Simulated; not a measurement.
# Tb2Ge2S8K2, LDA: a self-consistent calculation at fixed positions

Program: an electronic-structure code (development build), plane waves with its own PAW datasets. The cell is a slab in vacuum. It was generated, and needn't be a real material.

## Input

Lengths are in Å, energies in eV and positions fractional. Keys for the starting density, mixing and convergence are left out.

```yaml
crystal:
  lattice:
    - [6.675492, 0.0, 0.0]
    - [0.051503, -6.734976, 0.0]
    - [0.0, 0.0, 23.96992854]
  atoms:
    - { symbol: Tb, position: [0.137349, 0.857911, 0.58254041] }
    - { symbol: Tb, position: [0.610848, 0.443016, 0.54948867] }
    - { symbol: Ge, position: [0.575454, 0.966966, 0.50579608] }
    - { symbol: Ge, position: [0.094076, 0.347922, 0.62979842] }
    - { symbol: S, position: [0.863919, 0.769734, 0.49844218] }
    - { symbol: S, position: [0.380709, 0.548138, 0.63542028] }
    - { symbol: S, position: [0.870691, 0.586221, 0.64538901] }
    - { symbol: S, position: [0.378362, 0.7562, 0.50271835] }
    - { symbol: S, position: [0.101291, 0.595988, 0.35461099] }
    - { symbol: S, position: [0.600542, 0.228879, 0.45333975] }
    - { symbol: S, position: [0.054131, 0.22463, 0.54092905] }
    - { symbol: S, position: [0.513431, 0.055303, 0.59257403] }
    - { symbol: K, position: [0.107192, 0.118097, 0.4156911] }
    - { symbol: K, position: [0.632871, 0.655129, 0.37449452] }
kpoints:
  mp_grid: { grid: [3, 3, 1], shift: [0.5, 0.0, 0.0] }
magnetization:
  spin_polarized: false
scf:
  occupations: { method: fermi_dirac }
  lower_state_search: "off"
hamiltonian:
  pseudopotentials: { kind: paw }
  xc: lda
efield:
  axis: 3
  dipole_correction: true
basis:
  ecutwfc: 420
```

## Result

- Free energy: -37848.3578 eV per cell, -2703.4541 eV per atom (its zero depends on the PAW datasets)
- Energy extrapolated to zero smearing: -37847.3903 eV per cell
- Valence electrons: 132
- k-points at the start of the run: 5
- Spin: not polarised

Electrons near each atom are the smooth valence density's integral over a sphere (radii in Å: Tb 1.40, Ge 1.40, S 1.32, K 1.40). The spheres may overlap, only waves up to 11 Å⁻¹ are summed, and the values aren't ionic charges.

| Atom | Electrons |
|---|---|
| Tb 1 | 16.85 |
| Tb 2 | 16.80 |
| Ge 3 | 13.81 |
| Ge 4 | 13.01 |
| S 5 | 5.25 |
| S 6 | 5.23 |
| S 7 | 5.23 |
| S 8 | 5.70 |
| S 9 | 4.96 |
| S 10 | 5.35 |
| S 11 | 5.25 |
| S 12 | 5.32 |
| K 13 | 7.78 |
| K 14 | 7.79 |

Long-wave Fourier components of the smooth valence density, as its integral over the cell times exp(-iG·r), in electrons:

| h k l | d, Å | Re | Im |
|---|---|---|---|
| 0 0 1 | 23.970 | -111 | 22.5 |
| 0 0 2 | 11.985 | 60.7 | -35.4 |
| 0 0 3 | 7.990 | -10.4 | 35.3 |
| 0 1 0 | 6.735 | -5.40 | 6.09 |
| 1 0 0 | 6.675 | -2.52 | -3.23 |
| 0 1 1 | 6.484 | 3.40 | -9.90 |
| 0 1 -1 | 6.484 | -5.60 | 0.67 |
| 1 0 1 | 6.431 | 14.5 | 5.25 |
| 1 0 -1 | 6.431 | -0.91 | -5.21 |
| 0 0 4 | 5.992 | -16.3 | -25.8 |
| 0 1 2 | 5.871 | 10.5 | 9.01 |
| 0 1 -2 | 5.871 | 18.8 | -5.60 |
| 1 0 2 | 5.832 | -27.8 | 1.13 |
| 1 0 -2 | 5.832 | -4.83 | 14.3 |

This state isn't known to be the ground state.
